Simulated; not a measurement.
# YSe, HSE06: a self-consistent calculation at fixed positions

Program: an electronic-structure code (development build), plane waves with its own PAW datasets. The cell is a known structure type with other elements put in, then strained and with its atoms displaced. It was generated, and needn't be a real material.

## Input

Lengths are in Å, energies in eV and positions fractional. Keys for the starting density, mixing and convergence are left out.

```yaml
crystal:
  lattice:
    - [-0.038947, 3.188125, 3.019077]
    - [3.139812, -0.117174, 3.097304]
    - [3.041555, 3.168095, -0.018917]
  atoms:
    - { symbol: "Y", position: [0.999803, 0.008962, 0.988503] }
    - { symbol: Se, position: [0.211874, 0.244875, 0.278646] }
kpoints:
  mp_grid: { grid: [3, 3, 3], shift: [0, 0, 0] }
magnetization:
  spin_polarized: false
scf:
  occupations: { method: fermi_dirac }
hamiltonian:
  pseudopotentials: { kind: paw }
  xc: hse06
basis:
  ecutwfc: 420
```

## Result

The hybrid ran on the mesh above. Its free energy and density were then corrected to a 5×5×5 mesh, by adding the change that a PBE run showed between the two meshes.

- Free energy: -9324.4106 eV per cell, -4662.2053 eV per atom (its zero depends on the PAW datasets)
- Valence electrons: 27
- k-points at the start of the run: 14
- Spin: not polarised

Electrons near each atom are the smooth valence density's integral over a sphere (radii in Å: Y 1.40, Se 1.40). The spheres may overlap, only waves up to 11 Å⁻¹ are summed, and the values aren't ionic charges.

| Atom | Electrons |
|---|---|
| Y 1 | 8.92 |
| Se 2 | 15.31 |

Long-wave Fourier components of the smooth valence density, as its integral over the cell times exp(-iG·r), in electrons:

| h k l | d, Å | Re | Im |
|---|---|---|---|
| 0 1 0 | 3.732 | 6.88 | -12.7 |
| 1 0 0 | 3.610 | 9.18 | -11.8 |
| 0 0 1 | 3.582 | 4.01 | -11.4 |
| 1 1 1 | 3.556 | 5.07 | 12.1 |
| 1 0 1 | 3.233 | -5.88 | -0.27 |
| 0 1 1 | 3.108 | -5.70 | 1.74 |
| 1 1 0 | 3.066 | -5.39 | -3.31 |
| 1 -1 0 | 2.290 | 12.4 | 2.03 |
| 0 1 -1 | 2.259 | 12.1 | 1.40 |
| 1 2 1 | 2.203 | 11.9 | 0.94 |
| 1 1 2 | 2.194 | 11.8 | -0.44 |
| 2 1 1 | 2.192 | 11.5 | 2.83 |
| 1 0 -1 | 2.163 | 11.0 | 3.18 |
| 1 -1 1 | 1.977 | 2.96 | -7.26 |

This state isn't known to be the ground state.
